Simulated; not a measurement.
# PHGeCa, BLYP: a self-consistent calculation at fixed positions

Program: an electronic-structure code (development build), plane waves with its own PAW datasets. The cell is a known structure type with other elements put in, at an estimated volume. It was generated, and needn't be a real material.

## Input

Lengths are in Å, energies in eV and positions fractional. Keys for the starting density, mixing and convergence are left out.

```yaml
crystal:
  lattice:
    - [2.097345, 3.632703, 0.0]
    - [-2.097345, 3.632703, 0.0]
    - [0.0, 0.0, 4.850132]
  atoms:
    - { symbol: P, position: [0.6667, 0.6666, 0.5652] }
    - { symbol: H, position: [0.6667, 0.6666, 0.9293] }
    - { symbol: Ge, position: [0.3333, 0.3334, 0.4243] }
    - { symbol: Ca, position: [0.0, 0.0, 0.0] }
kpoints:
  mp_grid: { grid: [5, 5, 4], shift: [0.0, 0.0, 0.5] }
magnetization:
  spin_polarized: false
scf:
  occupations: { method: methfessel_paxton, width: 0.0151 }
  lower_state_search: "off"
hamiltonian:
  pseudopotentials: { kind: paw }
  xc: blyp
basis:
  ecutwfc: 420
```

## Result

- Free energy: -6903.8503 eV per cell, -1725.9626 eV per atom (its zero depends on the PAW datasets)
- Energy extrapolated to zero smearing: -6903.8503 eV per cell
- Valence electrons: 30
- k-points at the start of the run: 30
- Spin: not polarised

Electrons near each atom are the smooth valence density's integral over a sphere (radii in Å: P 1.39, H 0.66, Ge 1.40, Ca 1.40). The spheres may overlap, only waves up to 11 Å⁻¹ are summed, and the values aren't ionic charges.

| Atom | Electrons |
|---|---|
| P 1 | 4.56 |
| H 2 | 0.66 |
| Ge 3 | 12.95 |
| Ca 4 | 8.44 |

Long-wave Fourier components of the smooth valence density, as its integral over the cell times exp(-iG·r), in electrons:

| h k l | d, Å | Re | Im |
|---|---|---|---|
| 0 0 1 | 4.850 | -5.30 | -3.77 |
| 0 1 0 | 3.633 | -0.61 | -6.41 |
| 1 0 0 | 3.633 | -0.60 | -6.41 |
| 1 1 0 | 3.633 | -0.60 | 6.41 |
| 0 1 1 | 2.908 | 5.53 | 8.28 |
| 0 1 -1 | 2.908 | 14.7 | 4.79 |
| 1 0 1 | 2.908 | 5.52 | 8.28 |
| 1 0 -1 | 2.908 | 14.7 | 4.80 |
| 1 1 1 | 2.908 | 14.7 | -4.80 |
| 1 1 -1 | 2.908 | 5.52 | -8.28 |
| 0 0 2 | 2.425 | 10.5 | 6.43 |
| 1 2 0 | 2.097 | 12.4 | 0.00 |
| 1 -1 0 | 2.097 | 12.4 | 0.00 |
| 2 1 0 | 2.097 | 12.4 | 0.00 |

This state isn't known to be the ground state.
